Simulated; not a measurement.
# Zn4O2, PBE: a self-consistent calculation at fixed positions

Program: an electronic-structure code (development build), plane waves with its own PAW datasets. The cell is a crystal's, with a point defect. It was generated, and needn't be a real material.

## Input

Lengths are in Å, energies in eV and positions fractional. Keys for the starting density, mixing and convergence are left out.

```yaml
crystal:
  lattice:
    - [-2.016306, 3.29284, 3.309931]
    - [4.030598, -0.007164, 0.005911]
    - [2.00462, 3.277641, -3.301922]
  atoms:
    - { symbol: Zn, position: [0.364878, 0.131788, 0.213033] }
    - { symbol: O, position: [0.644508, 0.867964, 0.854587] }
    - { symbol: Zn, position: [0.300431, 0.420168, 0.580316] }
    - { symbol: O, position: [0.950279, 0.295653, 0.31052] }
    - { symbol: Zn, position: [0.71787, 0.652874, 0.394786] }
    - { symbol: Zn, position: [0.06457, 0.605652, 0.779445] }
kpoints:
  mp_grid: { grid: [4, 5, 4], shift: [0.0, 0.5, 0.5] }
magnetization:
  spin_polarized: false
scf:
  occupations: { method: cold, width: 0.0929 }
  lower_state_search: "off"
hamiltonian:
  pseudopotentials: { kind: paw }
  xc: pbe
basis:
  ecutwfc: 420
```

## Result

- Free energy: -14405.0391 eV per cell, -2400.8398 eV per atom (its zero depends on the PAW datasets)
- Energy extrapolated to zero smearing: -14405.0390 eV per cell
- Valence electrons: 60
- k-points at the start of the run: 40
- Spin: not polarised

Electrons near each atom are the smooth valence density's integral over a sphere (radii in Å: Zn 1.40, O 0.95). The spheres may overlap, only waves up to 11 Å⁻¹ are summed, and the values aren't ionic charges.

| Atom | Electrons |
|---|---|
| Zn 1 | 10.98 |
| O 2 | 5.33 |
| Zn 3 | 11.61 |
| O 4 | 5.47 |
| Zn 5 | 11.32 |
| Zn 6 | 11.14 |

Long-wave Fourier components of the smooth valence density, as its integral over the cell times exp(-iG·r), in electrons:

| h k l | d, Å | Re | Im |
|---|---|---|---|
| 1 0 0 | 4.668 | -0.85 | -5.32 |
| 0 0 1 | 4.657 | -11.4 | -1.90 |
| 0 1 0 | 3.447 | -12.2 | 0.89 |
| 1 -1 0 | 3.441 | 5.14 | 0.18 |
| 1 -1 -1 | 3.438 | -0.42 | 4.62 |
| 0 1 1 | 3.430 | 1.20 | -8.29 |
| 1 0 -1 | 3.309 | -4.13 | -6.83 |
| 1 0 1 | 3.285 | 5.25 | 7.02 |
| 0 1 -1 | 2.387 | 20.6 | 8.89 |
| 1 1 0 | 2.386 | -20.6 | 4.72 |
| 2 -1 -1 | 2.384 | -21.3 | -0.14 |
| 2 -1 0 | 2.380 | -14.7 | 6.39 |
| 1 -1 1 | 2.380 | -19.3 | -9.80 |
| 1 -1 -2 | 2.377 | 12.9 | 8.61 |

This state isn't known to be the ground state.
